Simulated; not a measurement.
# W3Al6, a composed functional: a self-consistent calculation at fixed positions

Program: an electronic-structure code (development build), plane waves with its own PAW datasets. The cell is strained, with displaced atoms. It was generated, and needn't be a real material.

## Input

Lengths are in Å, energies in eV and positions fractional. Keys for the starting density, mixing and convergence are left out.

```yaml
crystal:
  lattice:
    - [4.739916, -0.053066, -0.062324]
    - [-2.415915, 4.153864, 0.112508]
    - [-0.086815, 0.130841, 6.564573]
  atoms:
    - { symbol: W, position: [0.463878, 0.506515, 0.152782] }
    - { symbol: W, position: [0.954539, 0.458225, 0.816799] }
    - { symbol: W, position: [0.53105, 0.992404, 0.490022] }
    - { symbol: Al, position: [0.815168, 0.14529, 0.149142] }
    - { symbol: Al, position: [0.724653, 0.88021, 0.849847] }
    - { symbol: Al, position: [0.794564, 0.674435, 0.50271] }
    - { symbol: Al, position: [0.157805, 0.799649, 0.180415] }
    - { symbol: Al, position: [0.308544, 0.16868, 0.833312] }
    - { symbol: Al, position: [0.127345, 0.307202, 0.516578] }
kpoints:
  mp_grid: { grid: [3, 3, 2], shift: [0, 0, 0] }
magnetization:
  spin_polarized: false
scf:
  occupations: { method: methfessel_paxton, width: 0.0325 }
hamiltonian:
  pseudopotentials: { kind: paw }
  xc:
    exchange: pbe
    correlation: pbe
    exx: { coeff: 0.41, omega: 0.232 }
basis:
  ecutwfc: 420
```

## Result

The hybrid ran on the mesh above. Its free energy and density were then corrected to a 5×5×3 mesh, by adding the change that a PBE run showed between the two meshes.

- Free energy: -34384.6981 eV per cell, -3820.5220 eV per atom (its zero depends on the PAW datasets)
- Valence electrons: 60
- k-points at the start of the run: 10
- Spin: not polarised

Electrons near each atom are the smooth valence density's integral over a sphere (radii in Å: W 1.40, Al 1.40). The spheres may overlap, only waves up to 11 Å⁻¹ are summed, and the values aren't ionic charges.

| Atom | Electrons |
|---|---|
| W 1 | 12.61 |
| W 2 | 12.71 |
| W 3 | 12.65 |
| Al 4 | 2.86 |
| Al 5 | 2.96 |
| Al 6 | 2.75 |
| Al 7 | 2.62 |
| Al 8 | 2.70 |
| Al 9 | 2.82 |

Long-wave Fourier components of the smooth valence density, as its integral over the cell times exp(-iG·r), in electrons:

| h k l | d, Å | Re | Im |
|---|---|---|---|
| 0 0 1 | 6.559 | 0.04 | 0.57 |
| 1 -1 0 | 4.147 | -8.27 | 5.43 |
| 0 1 0 | 4.124 | -7.74 | -1.80 |
| 1 0 0 | 4.071 | -7.93 | 3.06 |
| 1 -1 -1 | 3.574 | 6.67 | 11.6 |
| 0 1 1 | 3.555 | -12.3 | -2.13 |
| 1 0 -1 | 3.463 | 9.82 | -15.6 |
| 1 0 1 | 3.454 | 2.55 | 12.1 |
| 1 -1 1 | 3.440 | 10.5 | -12.9 |
| 0 1 -1 | 3.431 | -17.7 | -0.25 |
| 0 0 2 | 3.280 | 0.06 | -0.69 |
| 1 -1 -2 | 2.627 | -5.08 | 11.6 |
| 0 1 2 | 2.617 | 13.2 | 3.55 |
| 1 0 -2 | 2.557 | -4.77 | -7.85 |

This state isn't known to be the ground state.
